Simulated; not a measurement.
# NaScSe2, revPBE: a self-consistent calculation at fixed positions

Program: an electronic-structure code (development build), plane waves with its own PAW datasets. The cell is a known structure type with other elements put in, at an estimated volume, with no exact symmetry. It was generated, and needn't be a real material.

## Input

Lengths are in Å, energies in eV and positions fractional. Keys for the starting density, mixing and convergence are left out.

```yaml
crystal:
  lattice:
    - [1.90672244, 3.35067549, -0.06146286]
    - [-1.94718224, 3.37403556, -0.01741427]
    - [-0.06409585, -2.32177531, 6.90464738]
  atoms:
    - { symbol: Na, position: [0.002815, 0.016507, 0.963944] }
    - { symbol: Sc, position: [0.560081, 0.504884, 0.507733] }
    - { symbol: Se, position: [0.2107, 0.244645, 0.706916] }
    - { symbol: Se, position: [0.751355, 0.811419, 0.262556] }
kpoints:
  mp_grid: { grid: [6, 5, 3], shift: [0.0, 0.5, 0.5] }
magnetization:
  spin_polarized: false
scf:
  occupations: { method: fermi_dirac }
  lower_state_search: "off"
hamiltonian:
  pseudopotentials: { kind: paw }
  xc: revpbe
basis:
  ecutwfc: 420
```

## Result

- Free energy: -14579.6998 eV per cell, -3644.9250 eV per atom (its zero depends on the PAW datasets)
- Energy extrapolated to zero smearing: -14579.6997 eV per cell
- Valence electrons: 52
- k-points at the start of the run: 46
- Spin: not polarised

Electrons near each atom are the smooth valence density's integral over a sphere (radii in Å: Na 1.40, Sc 1.40, Se 1.40). The spheres may overlap, only waves up to 11 Å⁻¹ are summed, and the values aren't ionic charges.

| Atom | Electrons |
|---|---|
| Na 1 | 8.30 |
| Sc 2 | 9.61 |
| Se 3 | 15.30 |
| Se 4 | 15.09 |

Long-wave Fourier components of the smooth valence density, as its integral over the cell times exp(-iG·r), in electrons:

| h k l | d, Å | Re | Im |
|---|---|---|---|
| 0 0 1 | 6.876 | -6.63 | 1.75 |
| 0 0 2 | 3.438 | -8.72 | -1.86 |
| 1 1 -1 | 3.330 | -3.63 | 0.65 |
| 0 1 0 | 3.322 | 4.87 | -1.40 |
| 1 0 0 | 3.267 | 3.59 | 2.70 |
| 1 0 -1 | 3.194 | -9.91 | -4.38 |
| 0 1 -1 | 3.188 | -8.88 | 4.04 |
| 1 1 0 | 3.174 | -8.60 | -2.25 |
| 1 1 -2 | 2.847 | 31.7 | -10.6 |
| 0 1 1 | 2.826 | 31.8 | -1.23 |
| 1 0 1 | 2.755 | 30.7 | 3.15 |
| 1 0 -2 | 2.630 | 4.60 | -1.55 |
| 0 1 -2 | 2.595 | 2.38 | -4.66 |
| 1 1 1 | 2.576 | 10.9 | 3.44 |

This state isn't known to be the ground state.
